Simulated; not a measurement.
# O2Re2Br5, PBE: a self-consistent calculation at fixed positions

Program: an electronic-structure code (development build), plane waves with its own PAW datasets. The cell is a crystal's, with a point defect. It was generated, and needn't be a real material.

## Input

Lengths are in Å, energies in eV and positions fractional. Keys for the starting density, mixing and convergence are left out.

```yaml
crystal:
  lattice:
    - [0.057399, 3.615673, -0.060975]
    - [8.579525, -1.68246, 0.123823]
    - [3.72062, 0.190223, -8.168699]
  atoms:
    - { symbol: O, position: [0.752619, 0.44171, 0.588211] }
    - { symbol: O, position: [0.272093, 0.53564, 0.401156] }
    - { symbol: Re, position: [0.251242, 0.387933, 0.673786] }
    - { symbol: Re, position: [0.817327, 0.585268, 0.328668] }
    - { symbol: Br, position: [0.340523, 0.645233, 0.77408] }
    - { symbol: Br, position: [0.651732, 0.310565, 0.265565] }
    - { symbol: Br, position: [0.563567, 0.207115, 0.937127] }
    - { symbol: Br, position: [0.395431, 0.744781, 0.066862] }
    - { symbol: Br, position: [0.055544, 0.11588, 0.6282] }
kpoints:
  mp_grid: { grid: [5, 3, 3], shift: [0.5, 0.5, 0.5] }
magnetization:
  spin_polarized: false
scf:
  occupations: { method: fermi_dirac, width: 0.0582 }
  lower_state_search: "off"
hamiltonian:
  pseudopotentials: { kind: paw }
  xc: pbe
basis:
  ecutwfc: 420
```

## Result

- Free energy: -36783.3650 eV per cell, -4087.0406 eV per atom (its zero depends on the PAW datasets)
- Energy extrapolated to zero smearing: -36783.3014 eV per cell
- Valence electrons: 77
- k-points at the start of the run: 23
- Spin: not polarised

Electrons near each atom are the smooth valence density's integral over a sphere (radii in Å: O 0.95, Re 1.40, Br 1.40). The spheres may overlap, only waves up to 11 Å⁻¹ are summed, and the values aren't ionic charges.

| Atom | Electrons |
|---|---|
| O 1 | 5.78 |
| O 2 | 5.80 |
| Re 3 | 13.65 |
| Re 4 | 13.71 |
| Br 5 | 5.97 |
| Br 6 | 5.95 |
| Br 7 | 5.96 |
| Br 8 | 5.95 |
| Br 9 | 6.01 |

Long-wave Fourier components of the smooth valence density, as its integral over the cell times exp(-iG·r), in electrons:

| h k l | d, Å | Re | Im |
|---|---|---|---|
| 0 0 1 | 8.205 | -14.8 | 4.17 |
| 0 1 0 | 7.872 | -32.8 | -7.45 |
| 0 1 1 | 7.356 | 29.3 | 9.73 |
| 0 1 -1 | 4.795 | 4.17 | 1.26 |
| 0 1 2 | 4.449 | 1.47 | -3.90 |
| 0 2 1 | 4.288 | -27.0 | -2.54 |
| 0 0 2 | 4.103 | -10.5 | -1.98 |
| 0 2 0 | 3.936 | 3.58 | -5.43 |
| 0 2 2 | 3.678 | 16.2 | 2.48 |
| 1 0 0 | 3.532 | -3.73 | -3.05 |
| 1 -1 0 | 3.511 | 0.82 | -0.06 |
| 1 0 1 | 3.401 | 6.38 | -1.13 |
| 1 -1 -1 | 3.297 | 6.24 | -5.67 |
| 1 -1 1 | 3.163 | -19.2 | 7.01 |

This state isn't known to be the ground state.
